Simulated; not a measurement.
# Ni4Ta2, PBEsol: a self-consistent calculation at fixed positions

Program: an electronic-structure code (development build), plane waves with its own PAW datasets. The cell is strained, with displaced atoms. It was generated, and needn't be a real material.

## Input

Lengths are in Å, energies in eV and positions fractional. Keys for the starting density, mixing and convergence are left out.

```yaml
crystal:
  lattice:
    - [-1.52995, 1.54908, 3.898903]
    - [3.132534, -0.005659, 0.031238]
    - [-0.011319, 6.258618, -0.029372]
  atoms:
    - { symbol: Ni, position: [0.669508, 0.325679, 0.828897], spin: 2, spin_axis: [-0.30123, 0.94949, 0.08791] }
    - { symbol: Ni, position: [0.683716, 0.338697, 0.33284], spin: 2, spin_axis: [-0.87944, 0.32169, -0.35086] }
    - { symbol: Ni, position: [0.371515, 0.685975, 0.655792], spin: 2, spin_axis: [0.67939, -0.66874, 0.30203] }
    - { symbol: Ni, position: [0.343978, 0.717898, 0.153704], spin: 2, spin_axis: [0.06229, -0.76756, 0.63794] }
    - { symbol: Ta, position: [0.98712, 0.999984, 0.01229] }
    - { symbol: Ta, position: [0.975165, 0.003819, 0.503087] }
kpoints:
  mp_grid: { grid: [5, 6, 3], shift: [0.5, 0.0, 0.5] }
magnetization:
  noncollinear: true
  spin_orbit: false
scf:
  occupations: { method: fermi_dirac, width: 0.0456 }
hamiltonian:
  pseudopotentials: { kind: paw }
  xc: pbesol
basis:
  ecutwfc: 420
```

## Result

- Free energy: -42834.5097 eV per cell, -7139.0849 eV per atom (its zero depends on the PAW datasets)
- Energy extrapolated to zero smearing: -42834.4992 eV per cell
- Valence electrons: 98
- k-points at the start of the run: 90
- Spin: spinor wavefunctions, with every site's spin moment under 0.01 μB

Electrons near each atom are the smooth valence density's integral over a sphere (radii in Å: Ni 1.38, Ta 1.40). The spheres may overlap, only waves up to 11 Å⁻¹ are summed, and the values aren't ionic charges.

| Atom | Electrons |
|---|---|
| Ni 1 | 18.13 |
| Ni 2 | 18.23 |
| Ni 3 | 18.04 |
| Ni 4 | 18.09 |
| Ta 5 | 11.39 |
| Ta 6 | 11.43 |

Long-wave Fourier components of the smooth valence density, as the integral over the cell of the density times exp(-iG·r), in electrons:

| h k l | d, Å | Re | Im |
|---|---|---|---|
| 0 0 1 | 5.832 | -0.21 | -0.28 |
| 1 0 1 | 3.994 | -0.23 | -5.73 |
| 1 0 0 | 3.921 | -15.5 | 5.61 |
| 0 1 0 | 2.929 | -8.55 | 2.05 |
| 0 0 2 | 2.916 | -11.4 | -3.43 |
| 1 0 2 | 2.897 | -14.9 | 0.72 |
| 1 -1 0 | 2.889 | -17.3 | 1.29 |
| 1 0 -1 | 2.815 | 1.35 | 1.00 |
| 0 1 1 | 2.760 | 3.10 | -1.02 |
| 1 -1 1 | 2.751 | -4.23 | 1.12 |
| 0 1 -1 | 2.495 | 0.74 | 2.21 |
| 1 -1 -1 | 2.452 | 0.02 | -4.38 |
| 1 -1 2 | 2.217 | 52.6 | 4.21 |
| 0 1 2 | 2.210 | 53.2 | -1.64 |

This state isn't known to be the ground state.
